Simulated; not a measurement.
# CdCrF6, r2SCAN +U with spin-orbit coupling: a self-consistent calculation at fixed positions

Program: an electronic-structure code (development build), plane waves with its own PAW datasets. The cell is strained, with displaced atoms. It was generated, and needn't be a real material.

## Input

Lengths are in Å, energies in eV and positions fractional. Keys for the starting density, mixing and convergence are left out.

```yaml
crystal:
  lattice:
    - [2.59269, 4.515485, -0.029234]
    - [-2.607444, 4.524004, -0.006941]
    - [-0.01543, -3.032227, 4.834071]
  atoms:
    - { symbol: Cd, position: [0.468991, 0.525122, 0.475642] }
    - { symbol: Cr, position: [0.007378, 0.016885, 0.981709], spin: 3, spin_axis: [-0.0027, -0.53137, 0.84713] }
    - { symbol: F, position: [0.213361, 0.635442, 0.762885] }
    - { symbol: F, position: [0.927683, 0.235154, 0.780905] }
    - { symbol: F, position: [0.616552, 0.915411, 0.768937] }
    - { symbol: F, position: [0.790323, 0.378217, 0.215761] }
    - { symbol: F, position: [0.084555, 0.790253, 0.206505] }
    - { symbol: F, position: [0.39495, 0.086083, 0.215298] }
kpoints:
  mp_grid: { grid: [4, 4, 4], shift: [0.5, 0.0, 0.5] }
magnetization:
  noncollinear: true
  spin_orbit: true
scf:
  occupations: { method: gaussian, width: 0.0553 }
hamiltonian:
  pseudopotentials: { kind: paw_fr }
  xc: r2scan
  hubbard:
    projectors: all-electron-ortho-atomic
    sites: [{ species: Cr, l: d, u: 7.48, j: 0.79 }]
basis:
  ecutwfc: 500
```

## Result

- Free energy: -16498.7707 eV per cell, -2062.3463 eV per atom (its zero depends on the PAW datasets)
- Energy extrapolated to zero smearing: -16498.7707 eV per cell
- Valence electrons: 76
- k-points at the start of the run: 64
- Spin: spinor wavefunctions
- Total spin moment of the cell: about (0.0, -1.1, 1.7) μB

Electrons near each atom are the smooth valence density's integral over a sphere (radii in Å: Cd 1.40, Cr 1.40, F 0.96). The spheres may overlap, only waves up to 11 Å⁻¹ are summed, and the values aren't ionic charges. The spin moments are the program's own, under a smooth weight round each atom that overlaps its neighbours', so an atom can show some of a neighbour's spin and they needn't add up to the total.

| Atom | Electrons | Spin moment (x, y, z), μB |
|---|---|---|
| Cd 1 | 18.52 | 0.00, 0.00, 0.00 |
| Cr 2 | 14.30 | -0.01, -1.03, 1.64 |
| F 3 | 6.72 | 0.00, -0.04, 0.07 |
| F 4 | 6.75 | 0.00, -0.08, 0.12 |
| F 5 | 6.72 | 0.00, -0.05, 0.08 |
| F 6 | 6.71 | 0.00, -0.04, 0.06 |
| F 7 | 6.74 | 0.00, -0.04, 0.06 |
| F 8 | 6.73 | 0.00, -0.07, 0.11 |

Eigenvalues of the Hubbard occupation matrices (spin and orbital together):

- Cr 2 3d: 0.07 0.08 0.14 0.25 0.25 0.26 0.29 0.42 0.97 0.97

Long-wave Fourier components of the smooth valence density, as its integral over the cell times exp(-iG·r), in electrons:

| h k l | d, Å | Re | Im |
|---|---|---|---|
| 0 0 1 | 4.822 | 1.79 | -0.93 |
| 1 1 -1 | 4.324 | -1.92 | -1.08 |
| 0 1 0 | 4.313 | -0.74 | 1.57 |
| 1 0 0 | 4.284 | -0.62 | -3.69 |
| 1 0 -1 | 3.841 | 28.2 | -1.22 |
| 0 1 -1 | 3.823 | 28.7 | -6.81 |
| 1 1 0 | 3.819 | 27.1 | -1.71 |
| 1 1 -2 | 2.835 | 18.6 | -5.75 |
| 0 1 1 | 2.827 | 19.6 | -0.79 |
| 1 0 1 | 2.804 | 20.3 | 5.42 |
| 1 2 -1 | 2.611 | 2.20 | -3.17 |
| 2 1 -1 | 2.603 | 10.1 | -0.17 |
| 1 -1 0 | 2.600 | 4.38 | 4.38 |
| 1 0 -2 | 2.446 | -5.45 | -0.70 |

This state isn't known to be the ground state.
